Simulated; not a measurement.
# B2Tm, PBEsol with spin-orbit coupling: a self-consistent calculation at fixed positions

Program: an electronic-structure code (development build), plane waves with its own PAW datasets. The cell is strained, with displaced atoms. It was generated, and needn't be a real material.

## Input

Lengths are in Å, energies in eV and positions fractional. Keys for the starting density, mixing and convergence are left out.

```yaml
crystal:
  lattice:
    - [1.618408, 2.834982, 0.036085]
    - [-1.5783, 2.811825, 0.034536]
    - [0.001782, 0.046907, 3.69998]
  atoms:
    - { symbol: B, position: [0.346053, 0.321846, 0.488186] }
    - { symbol: B, position: [0.663466, 0.651824, 0.503296] }
    - { symbol: Tm, position: [0.065094, 0.994866, 0.957505], spin: 2, spin_axis: [0.88546, 0.40686, 0.22457] }
kpoints:
  mp_grid: { grid: [6, 6, 5], shift: [0.5, 0.0, 0.0] }
magnetization:
  noncollinear: true
  spin_orbit: true
scf:
  occupations: { method: fermi_dirac }
hamiltonian:
  pseudopotentials: { kind: paw_fr }
  xc: pbesol
basis:
  ecutwfc: 420
```

## Result

- Free energy: -13117.0891 eV per cell, -4372.3630 eV per atom (its zero depends on the PAW datasets)
- Energy extrapolated to zero smearing: -13116.9812 eV per cell
- Valence electrons: 29
- k-points at the start of the run: 180
- Spin: spinor wavefunctions
- Total spin moment of the cell: about (1.1, 0.6, 0.3) μB

Electrons near each atom are the smooth valence density's integral over a sphere (radii in Å: B 1.15, Tm 1.40). The spheres may overlap, only waves up to 11 Å⁻¹ are summed, and the values aren't ionic charges. The spin moments are the program's own, under a smooth weight round each atom that overlaps its neighbours', so an atom can show some of a neighbour's spin and they needn't add up to the total.

| Atom | Electrons | Spin moment (x, y, z), μB |
|---|---|---|
| B 1 | 3.06 | 0.02, 0.01, 0.01 |
| B 2 | 3.09 | 0.02, 0.01, 0.00 |
| Tm 3 | 21.26 | 1.09, 0.56, 0.28 |

Long-wave Fourier components of the smooth valence density, as its integral over the cell times exp(-iG·r), in electrons:

| h k l | d, Å | Re | Im |
|---|---|---|---|
| 0 0 1 | 3.699 | 13.2 | 4.57 |
| 1 1 0 | 2.822 | 12.9 | -5.65 |
| 1 0 0 | 2.799 | 12.4 | -5.96 |
| 0 1 0 | 2.765 | 13.6 | 0.38 |
| 1 1 1 | 2.272 | 13.6 | -1.35 |
| 1 0 1 | 2.246 | 13.4 | -1.81 |
| 0 1 1 | 2.227 | 12.8 | 3.79 |
| 1 0 -1 | 2.218 | 10.7 | -7.90 |
| 1 1 -1 | 2.217 | 10.7 | -7.51 |
| 0 1 -1 | 2.202 | 13.0 | -2.85 |
| 0 0 2 | 1.850 | 9.70 | 5.35 |
| 2 1 0 | 1.632 | 6.62 | -6.39 |
| 1 2 0 | 1.611 | 8.55 | -2.98 |
| 1 -1 0 | 1.598 | 8.14 | -3.78 |

This state isn't known to be the ground state. An open f shell has many self-consistent states, and a run often ends in a higher one.
